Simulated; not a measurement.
# Pt11PdP8, r2SCAN: a self-consistent calculation at fixed positions

Program: an electronic-structure code (development build), plane waves with its own PAW datasets. The cell is a crystal's, with a point defect. It was generated, and needn't be a real material.

## Input

Lengths are in Å, energies in eV and positions fractional. Keys for the starting density, mixing and convergence are left out.

```yaml
crystal:
  lattice:
    - [5.589395, -0.050553, -5.492777]
    - [-0.0603, 5.453109, -0.009747]
    - [5.613488, -0.070048, 5.51687]
  atoms:
    - { symbol: Pt, position: [0.238848, 0.517755, 0.748922] }
    - { symbol: Pt, position: [0.734238, 0.499432, 0.226951] }
    - { symbol: Pt, position: [0.983618, 0.469173, 0.02999] }
    - { symbol: Pt, position: [0.511342, 0.504068, 0.500082] }
    - { symbol: Pt, position: [0.001573, 0.005901, 0.485966] }
    - { symbol: Pt, position: [0.495943, 0.964968, 0.018368] }
    - { symbol: Pt, position: [0.257287, 0.016863, 0.733285] }
    - { symbol: Pt, position: [0.748245, 0.998465, 0.253119] }
    - { symbol: Pt, position: [0.257878, 0.012757, 0.267941] }
    - { symbol: Pt, position: [0.752294, 0.970185, 0.727687] }
    - { symbol: Pt, position: [0.270579, 0.47562, 0.230179] }
    - { symbol: Pd, position: [0.750581, 0.493532, 0.72709] }
    - { symbol: P, position: [0.98631, 0.258165, 0.256703] }
    - { symbol: P, position: [0.491138, 0.266404, 0.750495] }
    - { symbol: P, position: [0.254588, 0.73887, 0.020099] }
    - { symbol: P, position: [0.739117, 0.745934, 0.504515] }
    - { symbol: P, position: [0.254136, 0.760254, 0.507287] }
    - { symbol: P, position: [0.754527, 0.753107, 0.998504] }
    - { symbol: P, position: [0.988133, 0.248133, 0.769916] }
    - { symbol: P, position: [0.494972, 0.240566, 0.263082] }
kpoints:
  mp_grid: { grid: [3, 4, 3], shift: [0.5, 0.0, 0.0] }
magnetization:
  spin_polarized: false
scf:
  occupations: { method: cold, width: 0.0518 }
  lower_state_search: "off"
hamiltonian:
  pseudopotentials: { kind: paw }
  xc: r2scan
basis:
  ecutwfc: 500
```

## Result

- Free energy: -150966.0109 eV per cell, -7548.3005 eV per atom (its zero depends on the PAW datasets)
- Energy extrapolated to zero smearing: -150966.0113 eV per cell
- Valence electrons: 256
- k-points at the start of the run: 19
- Spin: not polarised

Electrons near each atom are the smooth valence density's integral over a sphere (radii in Å: Pt 1.40, Pd 1.40, P 1.39). The spheres may overlap, only waves up to 11 Å⁻¹ are summed, and the values aren't ionic charges.

| Atom | Electrons |
|---|---|
| Pt 1 | 17.25 |
| Pt 2 | 17.46 |
| Pt 3 | 17.48 |
| Pt 4 | 17.44 |
| Pt 5 | 17.30 |
| Pt 6 | 17.29 |
| Pt 7 | 17.31 |
| Pt 8 | 17.36 |
| Pt 9 | 17.47 |
| Pt 10 | 17.40 |
| Pt 11 | 17.45 |
| Pd 12 | 17.75 |
| P 13 | 5.54 |
| P 14 | 5.02 |
| P 15 | 5.26 |
| P 16 | 5.73 |
| P 17 | 5.26 |
| P 18 | 5.20 |
| P 19 | 5.03 |
| P 20 | 5.71 |

Long-wave Fourier components of the smooth valence density, as its integral over the cell times exp(-iG·r), in electrons:

| h k l | d, Å | Re | Im |
|---|---|---|---|
| 0 0 1 | 7.869 | -4.65 | -6.48 |
| 1 0 0 | 7.835 | -4.55 | 2.90 |
| 1 0 1 | 5.600 | 0.25 | 1.88 |
| 1 0 -1 | 5.505 | 0.44 | -3.21 |
| 0 1 0 | 5.452 | -0.85 | -0.92 |
| 0 1 -1 | 4.519 | -1.66 | 1.78 |
| 1 -1 0 | 4.502 | 6.34 | 2.64 |
| 1 1 0 | 4.449 | -3.27 | -10.2 |
| 0 1 1 | 4.444 | -12.4 | -1.30 |
| 1 -1 1 | 3.950 | -50.7 | 6.01 |
| 0 0 2 | 3.934 | -52.0 | -19.5 |
| 2 0 0 | 3.917 | -52.6 | 4.36 |
| 1 1 -1 | 3.881 | -49.7 | -3.00 |
| 1 -1 -1 | 3.867 | -52.4 | 8.02 |

This state isn't known to be the ground state.
